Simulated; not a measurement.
# Sc2Co4, PBE: a self-consistent calculation at fixed positions

Program: an electronic-structure code (development build), plane waves with its own PAW datasets. The cell is a known structure type with other elements put in, at an estimated volume. It was generated, and needn't be a real material.

## Input

Lengths are in Å, energies in eV and positions fractional. Keys for the starting density, mixing and convergence are left out.

```yaml
crystal:
  lattice:
    - [0.0, 3.559469, 3.559469]
    - [3.559469, 0.0, 3.559469]
    - [3.559469, 3.559469, 0.0]
  atoms:
    - { symbol: Sc, position: [0.0, 0.0, 0.0] }
    - { symbol: Sc, position: [0.25, 0.25, 0.25] }
    - { symbol: Co, position: [0.625, 0.625, 0.625] }
    - { symbol: Co, position: [0.125, 0.625, 0.625] }
    - { symbol: Co, position: [0.625, 0.625, 0.125] }
    - { symbol: Co, position: [0.625, 0.125, 0.625] }
kpoints:
  mp_grid: { grid: [5, 5, 5], shift: [0.0, 0.0, 0.0] }
magnetization:
  spin_polarized: false
scf:
  occupations: { method: fermi_dirac }
  lower_state_search: "off"
hamiltonian:
  pseudopotentials: { kind: paw }
  xc: pbe
basis:
  ecutwfc: 420
```

## Result

- Free energy: -24777.8579 eV per cell, -4129.6430 eV per atom (its zero depends on the PAW datasets)
- Energy extrapolated to zero smearing: -24777.7033 eV per cell
- Valence electrons: 90
- k-points at the start of the run: 10
- Spin: not polarised

Electrons near each atom are the smooth valence density's integral over a sphere (radii in Å: Sc 1.40, Co 1.39). The spheres may overlap, only waves up to 11 Å⁻¹ are summed, and the values aren't ionic charges.

| Atom | Electrons |
|---|---|
| Sc 1 | 9.51 |
| Sc 2 | 9.51 |
| Co 3 | 16.77 |
| Co 4 | 16.77 |
| Co 5 | 16.77 |
| Co 6 | 16.77 |

Long-wave Fourier components of the smooth valence density, as its integral over the cell times exp(-iG·r), in electrons:

| h k l | d, Å | Re | Im |
|---|---|---|---|
| 0 0 1 | 4.110 | -12.4 | 12.4 |
| 0 1 0 | 4.110 | -12.4 | 12.4 |
| 1 0 0 | 4.110 | -12.4 | 12.4 |
| 1 1 1 | 4.110 | -12.4 | -12.4 |
| 0 1 -1 | 2.517 | 10.6 | 0.00 |
| 1 0 -1 | 2.517 | 10.6 | 0.00 |
| 1 1 2 | 2.517 | 10.6 | 0.00 |
| 1 2 1 | 2.517 | 10.6 | 0.00 |
| 1 -1 0 | 2.517 | 10.6 | 0.00 |
| 2 1 1 | 2.517 | 10.6 | 0.00 |
| 0 1 2 | 2.146 | 18.8 | 18.8 |
| 0 2 1 | 2.146 | 18.8 | 18.8 |
| 1 0 2 | 2.146 | 18.8 | 18.8 |
| 1 1 -1 | 2.146 | 18.8 | -18.8 |

This state isn't known to be the ground state.
